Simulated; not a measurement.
# Ba3Mn3O9, a composed functional: a self-consistent calculation at fixed positions

Program: an electronic-structure code (development build), plane waves with its own PAW datasets. The cell is strained, with displaced atoms. It was generated, and needn't be a real material.

## Input

Lengths are in Å, energies in eV and positions fractional. Keys for the starting density, mixing and convergence are left out.

```yaml
crystal:
  lattice:
    - [2.846911, 4.893806, -0.086101]
    - [-2.734095, 4.828672, 0.005439]
    - [-0.150515, -3.298265, 7.097335]
  atoms:
    - { symbol: Ba, position: [0.985333, 0.004357, 0.018569] }
    - { symbol: Ba, position: [0.244034, 0.205629, 0.658252] }
    - { symbol: Ba, position: [0.792146, 0.785269, 0.368842] }
    - { symbol: Mn, position: [0.49199, 0.533815, 0.505123] }
    - { symbol: Mn, position: [0.400464, 0.370252, 0.149452] }
    - { symbol: Mn, position: [0.613152, 0.632681, 0.844813] }
    - { symbol: O, position: [0.676085, 0.261758, 0.679387] }
    - { symbol: O, position: [0.69637, 0.733428, 0.692123] }
    - { symbol: O, position: [0.242936, 0.705389, 0.642364] }
    - { symbol: O, position: [0.305461, 0.729701, 0.323957] }
    - { symbol: O, position: [0.731809, 0.287328, 0.320947] }
    - { symbol: O, position: [0.239413, 0.351041, 0.322365] }
    - { symbol: O, position: [0.487664, 0.475252, 0.978928] }
    - { symbol: O, position: [0.984153, 0.561669, 0.00684] }
    - { symbol: O, position: [0.480515, 0.038734, 0.002312] }
kpoints:
  mp_grid: { grid: [4, 4, 3], shift: [0.5, 0.0, 0.5] }
magnetization:
  spin_polarized: false
scf:
  occupations: { method: cold, width: 0.0419 }
  lower_state_search: "off"
hamiltonian:
  pseudopotentials: { kind: paw }
  xc:
    exchange: { pbe: { weight: 1.0, kappa: 0.827, mu: 0.2181 } }
    correlation: pbe
basis:
  ecutwfc: 420
```

## Result

- Free energy: -34655.7008 eV per cell, -2310.3801 eV per atom (its zero depends on the PAW datasets)
- Energy extrapolated to zero smearing: -34655.7010 eV per cell
- Valence electrons: 129
- k-points at the start of the run: 24
- Spin: not polarised

Electrons near each atom are the smooth valence density's integral over a sphere (radii in Å: Ba 1.40, Mn 1.40, O 0.95). The spheres may overlap, only waves up to 11 Å⁻¹ are summed, and the values aren't ionic charges.

| Atom | Electrons |
|---|---|
| Ba 1 | 7.45 |
| Ba 2 | 7.44 |
| Ba 3 | 7.43 |
| Mn 4 | 16.46 |
| Mn 5 | 16.38 |
| Mn 6 | 15.73 |
| O 7 | 5.64 |
| O 8 | 5.75 |
| O 9 | 5.72 |
| O 10 | 5.75 |
| O 11 | 5.71 |
| O 12 | 5.65 |
| O 13 | 5.64 |
| O 14 | 5.66 |
| O 15 | 5.72 |

Long-wave Fourier components of the smooth valence density, as its integral over the cell times exp(-iG·r), in electrons:

| h k l | d, Å | Re | Im |
|---|---|---|---|
| 0 0 1 | 7.067 | 1.79 | 0.63 |
| 1 1 -1 | 4.753 | -33.8 | 6.38 |
| 1 0 0 | 4.724 | -35.5 | -0.55 |
| 0 1 0 | 4.693 | -32.7 | 3.50 |
| 1 0 -1 | 4.500 | 15.6 | 6.41 |
| 1 1 0 | 4.391 | 15.1 | 5.08 |
| 0 1 -1 | 4.334 | 18.5 | -6.07 |
| 1 1 -2 | 3.611 | -10.0 | 4.20 |
| 0 1 1 | 3.590 | -9.84 | -3.13 |
| 0 0 2 | 3.534 | 3.53 | -1.17 |
| 1 0 1 | 3.530 | -10.8 | -1.83 |
| 1 0 -2 | 3.261 | 12.2 | -3.29 |
| 1 1 1 | 3.170 | 7.99 | 1.27 |
| 0 1 -2 | 3.144 | 11.5 | 6.23 |

This state isn't known to be the ground state.
